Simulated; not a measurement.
# Mn2Li2O4, r2SCAN +U: a self-consistent calculation at fixed positions

Program: an electronic-structure code (development build), plane waves with its own PAW datasets. The cell is a known structure type with other elements put in, at an estimated volume. It was generated, and needn't be a real material.

## Input

Lengths are in Å, energies in eV and positions fractional. Keys for the starting density, mixing and convergence are left out.

```yaml
crystal:
  lattice:
    - [2.77558936, 0.0, 0.0]
    - [0.0, 5.69663742, 0.0]
    - [0.0, 0.0, 4.52406223]
  atoms:
    - { symbol: Mn, position: [0.25, 0.6347, 0.25], spin: 4.5 }
    - { symbol: Mn, position: [0.75, 0.3653, 0.75], spin: -4.5 }
    - { symbol: Li, position: [0.25, 0.126, 0.25] }
    - { symbol: Li, position: [0.75, 0.874, 0.75] }
    - { symbol: O, position: [0.25, 0.144, 0.75] }
    - { symbol: O, position: [0.75, 0.856, 0.25] }
    - { symbol: O, position: [0.25, 0.602, 0.75] }
    - { symbol: O, position: [0.75, 0.398, 0.25] }
kpoints:
  mp_grid: { grid: [6, 3, 4], shift: [0.0, 0.5, 0.0] }
magnetization:
  spin_polarized: true
scf:
  occupations: { method: gaussian, width: 0.0281 }
hamiltonian:
  pseudopotentials: { kind: paw }
  xc: r2scan
  hubbard:
    projectors: all-electron-ortho-atomic
    sites: [{ species: Mn, l: d, u_eff: 4.69 }]
basis:
  ecutwfc: 500
```

## Result

- Free energy: -10495.6705 eV per cell, -1311.9588 eV per atom (its zero depends on the PAW datasets)
- Energy extrapolated to zero smearing: -10495.6705 eV per cell
- Valence electrons: 60
- k-points at the start of the run: 24
- Spin: collinear
- Total spin moment of the cell: about 0.0 μB

Electrons near each atom are the smooth valence density's integral over a sphere (radii in Å: Mn 1.40, Li 1.40, O 0.95). The spheres may overlap, only waves up to 11 Å⁻¹ are summed, and the values aren't ionic charges. The spin moments are the program's own, from other spheres that don't overlap.

| Atom | Electrons | Spin moment, μB |
|---|---|---|
| Mn 1 | 15.27 | 3.36 |
| Mn 2 | 15.27 | -3.36 |
| Li 3 | 3.34 | 0.00 |
| Li 4 | 3.34 | 0.00 |
| O 5 | 5.81 | 0.03 |
| O 6 | 5.81 | -0.03 |
| O 7 | 5.82 | 0.11 |
| O 8 | 5.82 | -0.11 |

Long-wave Fourier components of the smooth valence density, as its integral over the cell times exp(-iG·r), in electrons:

| h k l | d, Å | Re | Im |
|---|---|---|---|
| 0 1 0 | 5.697 | -15.9 | 0.00 |
| 0 1 1 | 3.543 | 15.6 | 0.00 |
| 0 1 -1 | 3.543 | -15.6 | 0.00 |
| 0 2 0 | 2.848 | -2.03 | 0.00 |
| 1 1 0 | 2.495 | 9.66 | 0.00 |
| 1 -1 0 | 2.495 | -9.66 | 0.00 |
| 0 2 1 | 2.410 | -6.14 | 0.00 |
| 0 2 -1 | 2.410 | 6.14 | 0.00 |
| 1 0 1 | 2.366 | -5.68 | 0.00 |
| 1 0 -1 | 2.366 | 5.68 | 0.00 |
| 0 0 2 | 2.262 | -34.2 | 0.00 |
| 1 1 1 | 2.185 | 7.33 | 0.00 |
| 1 1 -1 | 2.185 | -7.33 | 0.00 |
| 1 -1 1 | 2.185 | 7.33 | 0.00 |

This state isn't known to be the ground state.
